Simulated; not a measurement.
# O4CCa, r2SCAN: a self-consistent calculation at fixed positions

Program: an electronic-structure code (development build), plane waves with its own PAW datasets. The system is an isolated atom, molecule or cluster in a periodic box.

## Input

Lengths are in Å, energies in eV and positions fractional. Keys for the starting density, mixing and convergence are left out.

```yaml
crystal:
  lattice:
    - [9.610799, 0.0, 0.0]
    - [0.0, 12.876531, 0.0]
    - [0.0, 0.0, 11.390586]
  atoms:
    - { symbol: O, position: [0.493764608, 0.46539526, 0.530010642] }
    - { symbol: C, position: [0.453649728, 0.400181894, 0.459690901] }
    - { symbol: O, position: [0.442737193, 0.424486606, 0.348213387] }
    - { symbol: O, position: [0.42156274, 0.308029757, 0.490213544] }
    - { symbol: Ca, position: [0.412697707, 0.596884358, 0.651786613] }
    - { symbol: O, position: [0.587302293, 0.691970243, 0.589003563] }
kpoints:
  mp_grid: { grid: [1, 1, 1], shift: [0.0, 0.0, 0.0] }
magnetization:
  spin_polarized: false
scf:
  occupations: { method: fermi_dirac, width: 0.0334 }
  lower_state_search: "off"
hamiltonian:
  pseudopotentials: { kind: paw }
  xc: r2scan
basis:
  ecutwfc: 500
```

## Result

- Free energy: -4340.4183 eV per cell, -723.4030 eV per atom (its zero depends on the PAW datasets)
- Energy extrapolated to zero smearing: -4340.3859 eV per cell
- Valence electrons: 38
- k-points at the start of the run: 1
- Spin: not polarised

Electrons near each atom are the smooth valence density's integral over a sphere (radii in Å: O 0.95, C 1.06, Ca 1.40). The spheres may overlap, only waves up to 11 Å⁻¹ are summed, and the values aren't ionic charges.

| Atom | Electrons |
|---|---|
| O 1 | 6.00 |
| C 2 | 6.18 |
| O 3 | 5.75 |
| O 4 | 5.81 |
| Ca 5 | 8.42 |
| O 6 | 5.35 |

Long-wave Fourier components of the smooth valence density, as its integral over the cell times exp(-iG·r), in electrons:

| h k l | d, Å | Re | Im |
|---|---|---|---|
| 0 1 0 | 12.877 | -25.9 | -1.06 |
| 0 0 1 | 11.391 | -29.5 | 5.21 |
| 1 0 0 | 9.611 | -33.0 | -7.22 |
| 0 1 1 | 8.532 | 9.74 | 0.01 |
| 0 1 -1 | 8.532 | 29.3 | 5.27 |
| 1 1 0 | 7.702 | 18.0 | 7.76 |
| 1 -1 0 | 7.702 | 27.7 | 4.54 |
| 1 0 1 | 7.346 | 25.4 | 0.89 |
| 1 0 -1 | 7.346 | 26.2 | 8.81 |
| 0 2 0 | 6.438 | 3.57 | 2.59 |
| 1 1 1 | 6.380 | -4.75 | -3.47 |
| 1 1 -1 | 6.380 | -20.3 | -9.97 |
| 1 -1 1 | 6.380 | -30.8 | -0.62 |
| 1 -1 -1 | 6.380 | -13.6 | -1.72 |

This state isn't known to be the ground state.
